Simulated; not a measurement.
# Cs4Si2Sn4, PBE: a self-consistent calculation at fixed positions

Program: an electronic-structure code (development build), plane waves with its own PAW datasets. The cell is a known structure type with other elements put in, then strained and with its atoms displaced. It was generated, and needn't be a real material.

## Input

Lengths are in Å, energies in eV and positions fractional. Keys for the starting density, mixing and convergence are left out.

```yaml
crystal:
  lattice:
    - [0.053609, 0.124908, 6.465867]
    - [7.446221, -4.004876, 3.219509]
    - [7.454376, 4.122553, -3.099056]
  atoms:
    - { symbol: Cs, position: [0.332967, 0.00211, 0.672046] }
    - { symbol: Cs, position: [0.678382, 0.982556, 0.320186] }
    - { symbol: Cs, position: [0.187882, 0.659428, 0.030894] }
    - { symbol: Cs, position: [0.853128, 0.302163, 0.987955] }
    - { symbol: Si, position: [0.272888, 0.490448, 0.499479] }
    - { symbol: Si, position: [0.746165, 0.48082, 0.510952] }
    - { symbol: Sn, position: [0.305561, 0.773392, 0.420118] }
    - { symbol: Sn, position: [0.624241, 0.264542, 0.561606] }
    - { symbol: Sn, position: [0.174119, 0.433306, 0.743664] }
    - { symbol: Sn, position: [0.859878, 0.559174, 0.254105] }
kpoints:
  mp_grid: { grid: [4, 3, 3], shift: [0.0, 0.0, 0.0] }
magnetization:
  spin_polarized: false
scf:
  occupations: { method: fermi_dirac }
  lower_state_search: "off"
hamiltonian:
  pseudopotentials: { kind: paw }
  xc: pbe
basis:
  ecutwfc: 420
```

## Result

- Free energy: -48049.5700 eV per cell, -4804.9570 eV per atom (its zero depends on the PAW datasets)
- Energy extrapolated to zero smearing: -48049.4724 eV per cell
- Valence electrons: 100
- k-points at the start of the run: 19
- Spin: not polarised

Electrons near each atom are the smooth valence density's integral over a sphere (radii in Å: Cs 1.40, Si 1.40, Sn 1.40). The spheres may overlap, only waves up to 11 Å⁻¹ are summed, and the values aren't ionic charges.

| Atom | Electrons |
|---|---|
| Cs 1 | 6.70 |
| Cs 2 | 6.70 |
| Cs 3 | 6.70 |
| Cs 4 | 6.70 |
| Si 5 | 3.89 |
| Si 6 | 3.48 |
| Sn 7 | 12.34 |
| Sn 8 | 12.70 |
| Sn 9 | 12.36 |
| Sn 10 | 12.33 |

Long-wave Fourier components of the smooth valence density, as its integral over the cell times exp(-iG·r), in electrons:

| h k l | d, Å | Re | Im |
|---|---|---|---|
| 0 1 1 | 7.449 | 17.2 | -0.61 |
| 0 0 1 | 7.261 | -22.3 | -2.11 |
| 0 1 0 | 7.170 | -20.9 | -1.27 |
| 1 1 0 | 5.963 | 1.18 | 3.53 |
| 1 0 -1 | 5.894 | 0.85 | 5.51 |
| 1 0 0 | 5.180 | 0.35 | -4.53 |
| 1 1 -1 | 4.998 | 0.08 | -1.41 |
| 1 1 1 | 4.298 | -15.3 | -2.52 |
| 0 1 2 | 4.283 | -9.60 | -0.01 |
| 0 2 1 | 4.226 | -10.7 | -6.57 |
| 1 -1 -1 | 4.210 | 15.4 | 2.95 |
| 1 2 0 | 4.157 | 16.7 | -2.88 |
| 1 0 -2 | 4.144 | -14.9 | -1.80 |
| 0 1 -1 | 4.124 | -22.7 | 0.97 |

This state isn't known to be the ground state.
